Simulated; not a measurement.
# Ba4O7SCl4Sb4, PBE: a self-consistent calculation at fixed positions

Program: an electronic-structure code (development build), plane waves with its own PAW datasets. The cell is a crystal's, with a point defect. It was generated, and needn't be a real material.

## Input

Lengths are in Å, energies in eV and positions fractional. Keys for the starting density, mixing and convergence are left out.

```yaml
crystal:
  lattice:
    - [6.012308, 0.023322, 0.067478]
    - [2.980649, -6.433138, 0.122744]
    - [-0.127227, 0.15345, -10.942254]
  atoms:
    - { symbol: Ba, position: [0.851689, 0.268577, 0.377131] }
    - { symbol: Ba, position: [0.878092, 0.248023, 0.873168] }
    - { symbol: Ba, position: [0.127032, 0.740688, 0.12081] }
    - { symbol: Ba, position: [0.132835, 0.739845, 0.624413] }
    - { symbol: O, position: [0.267666, 0.005387, 0.996784] }
    - { symbol: O, position: [0.285244, 0.999691, 0.500817] }
    - { symbol: O, position: [0.701789, 0.002553, 0.248452] }
    - { symbol: O, position: [0.708345, 0.004123, 0.752209] }
    - { symbol: O, position: [0.716726, 0.999796, 0.990636] }
    - { symbol: S, position: [0.714284, 0.993672, 0.504916] }
    - { symbol: O, position: [0.287414, 0.002503, 0.249207] }
    - { symbol: O, position: [0.285845, 0.003175, 0.748753] }
    - { symbol: Cl, position: [0.237908, 0.506534, 0.376602] }
    - { symbol: Cl, position: [0.249594, 0.510982, 0.877369] }
    - { symbol: Cl, position: [0.756746, 0.490995, 0.122629] }
    - { symbol: Cl, position: [0.754809, 0.485719, 0.630874] }
    - { symbol: Sb, position: [0.568274, 0.852641, 0.379508] }
    - { symbol: Sb, position: [0.570249, 0.862705, 0.877649] }
    - { symbol: Sb, position: [0.413681, 0.14202, 0.124338] }
    - { symbol: Sb, position: [0.431396, 0.138763, 0.6207] }
kpoints:
  mp_grid: { grid: [4, 3, 2], shift: [0.5, 0.0, 0.5] }
magnetization:
  spin_polarized: false
scf:
  occupations: { method: fermi_dirac }
  lower_state_search: "off"
hamiltonian:
  pseudopotentials: { kind: paw }
  xc: pbe
basis:
  ecutwfc: 420
```

## Result

- Free energy: -58945.1531 eV per cell, -2947.2577 eV per atom (its zero depends on the PAW datasets)
- Energy extrapolated to zero smearing: -58945.1531 eV per cell
- Valence electrons: 176
- k-points at the start of the run: 12
- Spin: not polarised

Electrons near each atom are the smooth valence density's integral over a sphere (radii in Å: Ba 1.40, O 0.95, S 1.32, Cl 1.28, Sb 1.40). The spheres may overlap, only waves up to 11 Å⁻¹ are summed, and the values aren't ionic charges.

| Atom | Electrons |
|---|---|
| Ba 1 | 7.38 |
| Ba 2 | 7.38 |
| Ba 3 | 7.35 |
| Ba 4 | 7.40 |
| O 5 | 5.71 |
| O 6 | 5.74 |
| O 7 | 5.68 |
| O 8 | 5.71 |
| O 9 | 5.72 |
| S 10 | 6.32 |
| O 11 | 5.70 |
| O 12 | 5.69 |
| Cl 13 | 6.23 |
| Cl 14 | 6.23 |
| Cl 15 | 6.23 |
| Cl 16 | 6.23 |
| Sb 17 | 13.58 |
| Sb 18 | 13.37 |
| Sb 19 | 13.26 |
| Sb 20 | 13.74 |

Long-wave Fourier components of the smooth valence density, as its integral over the cell times exp(-iG·r), in electrons:

| h k l | d, Å | Re | Im |
|---|---|---|---|
| 0 0 1 | 10.937 | 0.33 | 1.13 |
| 0 1 0 | 6.443 | 51.5 | -0.45 |
| 0 1 -1 | 5.620 | 1.26 | -1.87 |
| 0 1 1 | 5.484 | 1.66 | 1.17 |
| 0 0 2 | 5.468 | 1.35 | 0.46 |
| 1 0 0 | 5.465 | -34.3 | -1.91 |
| 1 1 0 | 5.430 | -34.8 | -2.02 |
| 1 1 -1 | 4.928 | 1.24 | -0.13 |
| 1 0 -1 | 4.906 | 2.60 | -0.08 |
| 1 0 1 | 4.871 | 0.71 | 0.15 |
| 1 1 1 | 4.802 | -0.93 | 1.87 |
| 0 1 -2 | 4.228 | 13.1 | 0.71 |
| 0 1 2 | 4.113 | -14.0 | 1.28 |
| 1 1 -2 | 3.917 | -12.8 | -1.52 |

This state isn't known to be the ground state.
